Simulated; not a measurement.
# Fe2F4As2, PBEsol with spin-orbit coupling: a self-consistent calculation at fixed positions

Program: an electronic-structure code (development build), plane waves with its own PAW datasets. The cell is a known structure type with other elements put in, at an estimated volume. It was generated, and needn't be a real material.

## Input

Lengths are in Å, energies in eV and positions fractional. Keys for the starting density, mixing and convergence are left out.

```yaml
crystal:
  lattice:
    - [5.470525, 0.0, 0.0]
    - [-2.735262, 4.737617, 0.0]
    - [0.0, -3.158408, 4.80236]
  atoms:
    - { symbol: Fe, position: [0.372, 0.744, 0.116], spin: 4, spin_axis: [0.0, -0.54949, 0.8355] }
    - { symbol: Fe, position: [0.628, 0.256, 0.884], spin: -4, spin_axis: [0.0, -0.54949, 0.8355] }
    - { symbol: F, position: [0.5, 0.0, 0.5] }
    - { symbol: F, position: [0.5, 0.0, 0.0] }
    - { symbol: F, position: [0.0, 0.5, 0.0] }
    - { symbol: F, position: [0.5, 0.5, 0.0] }
    - { symbol: As, position: [0.124, 0.248, 0.372] }
    - { symbol: As, position: [0.876, 0.752, 0.628] }
kpoints:
  mp_grid: { grid: [4, 5, 4], shift: [0.5, 0.0, 0.5] }
magnetization:
  noncollinear: true
  spin_orbit: true
scf:
  occupations: { method: fermi_dirac }
hamiltonian:
  pseudopotentials: { kind: paw_fr }
  xc: pbesol
basis:
  ecutwfc: 420
```

## Result

- Free energy: -21717.7657 eV per cell, -2714.7207 eV per atom (its zero depends on the PAW datasets)
- Energy extrapolated to zero smearing: -21717.6045 eV per cell
- Valence electrons: 90
- k-points at the start of the run: 80
- Spin: spinor wavefunctions
- Total spin moment of the cell: about (0.0, 0.0, 0.0) μB

Electrons near each atom are the smooth valence density's integral over a sphere (radii in Å: Fe 1.40, F 0.96, As 1.40). The spheres may overlap, only waves up to 11 Å⁻¹ are summed, and the values aren't ionic charges. The spin moments are the program's own, under a smooth weight round each atom that overlaps its neighbours', so an atom can show some of a neighbour's spin and they needn't add up to the total.

| Atom | Electrons | Spin moment (x, y, z), μB |
|---|---|---|
| Fe 1 | 18.05 | 0.03, -3.13, 0.09 |
| Fe 2 | 18.05 | -0.03, 3.13, -0.09 |
| F 3 | 6.77 | 0.00, 0.00, 0.00 |
| F 4 | 6.95 | 0.00, 0.00, 0.00 |
| F 5 | 6.95 | 0.00, 0.00, 0.00 |
| F 6 | 6.95 | 0.00, 0.00, 0.00 |
| As 7 | 13.54 | 0.00, 0.14, 0.00 |
| As 8 | 13.54 | 0.00, -0.14, 0.00 |

Long-wave Fourier components of the smooth valence density, as its integral over the cell times exp(-iG·r), in electrons:

| h k l | d, Å | Re | Im |
|---|---|---|---|
| 0 0 1 | 4.802 | 15.4 | 0.00 |
| 0 1 -1 | 4.500 | -13.5 | 0.00 |
| 1 0 0 | 4.500 | -13.5 | 0.00 |
| 1 -1 0 | 4.500 | -13.5 | 0.00 |
| 0 1 0 | 3.958 | -0.63 | 0.00 |
| 1 0 -1 | 3.958 | -0.63 | 0.00 |
| 1 -1 1 | 3.958 | -0.63 | 0.00 |
| 1 -1 -1 | 2.867 | -41.2 | 0.00 |
| 1 0 1 | 2.867 | -41.2 | 0.00 |
| 0 1 -2 | 2.867 | -41.2 | 0.00 |
| 1 1 -1 | 2.735 | 40.1 | 0.00 |
| 1 -2 1 | 2.735 | 40.1 | 0.00 |
| 2 -1 0 | 2.735 | 40.1 | 0.00 |
| 0 1 1 | 2.462 | -9.36 | 0.00 |

This state isn't known to be the ground state.
